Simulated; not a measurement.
# Ir3Hf, PBE: a self-consistent calculation at fixed positions

Program: an electronic-structure code (development build), plane waves with its own PAW datasets. The cell is strained, with displaced atoms. It was generated, and needn't be a real material.

## Input

Lengths are in Å, energies in eV and positions fractional. Keys for the starting density, mixing and convergence are left out.

```yaml
crystal:
  lattice:
    - [4.13085, 0.033205, -0.003351]
    - [0.033205, 3.862811, 0.023554]
    - [-0.003351, 0.023554, 3.884207]
  atoms:
    - { symbol: Ir, position: [0.008317, 0.47941, 0.504672] }
    - { symbol: Ir, position: [0.495995, 0.01201, 0.496155] }
    - { symbol: Ir, position: [0.505301, 0.516281, 0.988636] }
    - { symbol: Hf, position: [0.01318, 0.027391, 0.01709] }
kpoints:
  mp_grid: { grid: [4, 5, 5], shift: [0.0, 0.5, 0.0] }
magnetization:
  spin_polarized: false
scf:
  occupations: { method: fermi_dirac, width: 0.0443 }
  lower_state_search: "off"
hamiltonian:
  pseudopotentials: { kind: paw }
  xc: pbe
basis:
  ecutwfc: 420
```

## Result

- Free energy: -51530.0085 eV per cell, -12882.5021 eV per atom (its zero depends on the PAW datasets)
- Energy extrapolated to zero smearing: -51530.0011 eV per cell
- Valence electrons: 77
- k-points at the start of the run: 51
- Spin: not polarised

Electrons near each atom are the smooth valence density's integral over a sphere (radii in Å: Ir 1.40, Hf 1.40). The spheres may overlap, only waves up to 11 Å⁻¹ are summed, and the values aren't ionic charges.

| Atom | Electrons |
|---|---|
| Ir 1 | 16.18 |
| Ir 2 | 16.13 |
| Ir 3 | 16.13 |
| Hf 4 | 24.37 |

Long-wave Fourier components of the smooth valence density, as its integral over the cell times exp(-iG·r), in electrons:

| h k l | d, Å | Re | Im |
|---|---|---|---|
| 1 0 0 | 4.130 | 7.91 | -2.28 |
| 0 0 1 | 3.884 | 7.78 | -1.23 |
| 0 1 0 | 3.862 | 7.72 | -4.71 |
| 1 1 0 | 2.845 | 6.76 | -5.81 |
| 1 0 -1 | 2.832 | 7.40 | 1.62 |
| 1 0 1 | 2.827 | 7.06 | -2.30 |
| 1 -1 0 | 2.798 | 7.43 | 2.88 |
| 0 1 1 | 2.756 | 6.64 | -2.88 |
| 0 1 -1 | 2.722 | 7.32 | 2.82 |
| 1 1 1 | 2.304 | 34.6 | -5.28 |
| 1 1 -1 | 2.287 | 34.8 | -3.28 |
| 1 -1 -1 | 2.281 | 34.7 | 2.17 |
| 1 -1 1 | 2.259 | 34.3 | 0.13 |
| 2 0 0 | 2.065 | 30.3 | -2.80 |

This state isn't known to be the ground state.
